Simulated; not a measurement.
# N2CeSr, HSE06: a self-consistent calculation at fixed positions

Program: an electronic-structure code (development build), plane waves with its own PAW datasets. The cell is strained, with displaced atoms. It was generated, and needn't be a real material.

## Input

Lengths are in Å, energies in eV and positions fractional. Keys for the starting density, mixing and convergence are left out.

```yaml
crystal:
  lattice:
    - [1.807771, 3.161188, -0.021163]
    - [-1.733002, 3.11802, 0.004058]
    - [-1.799608, 1.008626, 5.863466]
  atoms:
    - { symbol: "N", position: [0.237965, 0.490847, 0.696875] }
    - { symbol: "N", position: [0.721426, 0.450575, 0.306312] }
    - { symbol: Ce, position: [0.582815, 0.961943, 0.497473], spin: 1.0 }
    - { symbol: Sr, position: [0.030641, 0.003362, 0.98465] }
kpoints:
  mp_grid: { grid: [4, 4, 2], shift: [0, 0, 0] }
magnetization:
  spin_polarized: true
scf:
  occupations: { method: fermi_dirac, width: 0.0133 }
hamiltonian:
  pseudopotentials: { kind: paw }
  xc: hse06
basis:
  ecutwfc: 420
```

## Result

The hybrid ran on the mesh above. Its free energy and density were then corrected to a 6×6×3 mesh, by adding the change that a PBE run showed between the two meshes.

- Free energy: -10897.5245 eV per cell, -2724.3811 eV per atom (its zero depends on the PAW datasets)
- Valence electrons: 32
- k-points at the start of the run: 20
- Spin: collinear, with every site's spin moment under 0.01 μB

Electrons near each atom are the smooth valence density's integral over a sphere (radii in Å: N 1.02, Ce 1.40, Sr 1.40). The spheres may overlap, only waves up to 11 Å⁻¹ are summed, and the values aren't ionic charges.

| Atom | Electrons |
|---|---|
| N 1 | 4.91 |
| N 2 | 4.92 |
| Ce 3 | 9.68 |
| Sr 4 | 8.16 |

Long-wave Fourier components of the smooth valence density, as its integral over the cell times exp(-iG·r), in electrons:

| h k l | d, Å | Re | Im |
|---|---|---|---|
| 0 0 1 | 5.853 | -4.48 | 0.64 |
| 1 1 0 | 3.093 | 1.45 | 0.72 |
| 1 0 0 | 3.060 | 0.30 | 1.36 |
| 0 1 1 | 3.012 | 1.87 | -0.53 |
| 1 1 1 | 2.951 | 2.14 | -3.79 |
| 1 0 -1 | 2.950 | 1.70 | -4.47 |
| 0 0 2 | 2.927 | 3.30 | 1.10 |
| 0 1 0 | 2.874 | 1.82 | -0.35 |
| 1 1 -1 | 2.560 | 11.7 | -0.36 |
| 1 0 1 | 2.523 | 12.1 | -1.15 |
| 0 1 2 | 2.517 | 11.7 | 2.29 |
| 1 0 -2 | 2.348 | 4.39 | 0.69 |
| 1 1 2 | 2.334 | 3.24 | 1.31 |
| 0 1 -1 | 2.293 | 3.07 | -0.44 |

This state isn't known to be the ground state. A hybrid can settle in a wrong state on a partly filled d or f shell, so these values are doubtful.
